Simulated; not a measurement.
# BrC, PBE: a self-consistent calculation at fixed positions

Program: an electronic-structure code (development build), plane waves with its own PAW datasets. The system is an isolated atom, molecule or cluster in a periodic box.

## Input

Lengths are in Å, energies in eV and positions fractional. Keys for the starting density, mixing and convergence are left out.

```yaml
crystal:
  lattice:
    - [10.784614, 0.0, 0.0]
    - [0.0, 11.005023, 0.0]
    - [0.0, 0.0, 11.814432]
  atoms:
    - { symbol: Br, position: [0.51062, 0.80574, 0.017744] }
    - { symbol: C, position: [0.508473, 0.679269, 0.919777] }
kpoints:
  mp_grid: { grid: [1, 1, 1], shift: [0.0, 0.0, 0.0] }
magnetization:
  spin_polarized: false
scf:
  occupations: { method: cold, width: 0.0305 }
  lower_state_search: "off"
hamiltonian:
  pseudopotentials: { kind: paw }
  xc: pbe
basis:
  ecutwfc: 420
```

## Result

- Free energy: -3028.6124 eV per cell, -1514.3062 eV per atom (its zero depends on the PAW datasets)
- Energy extrapolated to zero smearing: -3028.6062 eV per cell
- Valence electrons: 11
- k-points at the start of the run: 1
- Spin: not polarised

Electrons near each atom are the smooth valence density's integral over a sphere (radii in Å: Br 1.40, C 1.06). The spheres may overlap, only waves up to 11 Å⁻¹ are summed, and the values aren't ionic charges.

| Atom | Electrons |
|---|---|
| Br 1 | 6.22 |
| C 2 | 3.32 |

Long-wave Fourier components of the smooth valence density, as its integral over the cell times exp(-iG·r), in electrons:

| h k l | d, Å | Re | Im |
|---|---|---|---|
| 0 0 1 | 11.814 | 9.87 | 1.23 |
| 0 1 0 | 11.005 | 0.46 | 9.55 |
| 1 0 0 | 10.785 | -10.3 | 0.63 |
| 0 1 1 | 8.053 | -0.40 | 7.55 |
| 0 1 -1 | 8.053 | 1.64 | 9.61 |
| 1 0 1 | 7.965 | -9.28 | -0.61 |
| 1 0 -1 | 7.965 | -9.17 | 1.75 |
| 1 1 0 | 7.703 | -0.95 | -8.89 |
| 1 -1 0 | 7.703 | 0.16 | 8.98 |
| 1 1 1 | 6.452 | -0.01 | -7.05 |
| 1 1 -1 | 6.452 | -2.08 | -8.90 |
| 1 -1 1 | 6.452 | -0.97 | 9.10 |
| 1 -1 -1 | 6.452 | 0.88 | 7.07 |
| 0 0 2 | 5.907 | 7.09 | 1.77 |

This state isn't known to be the ground state.
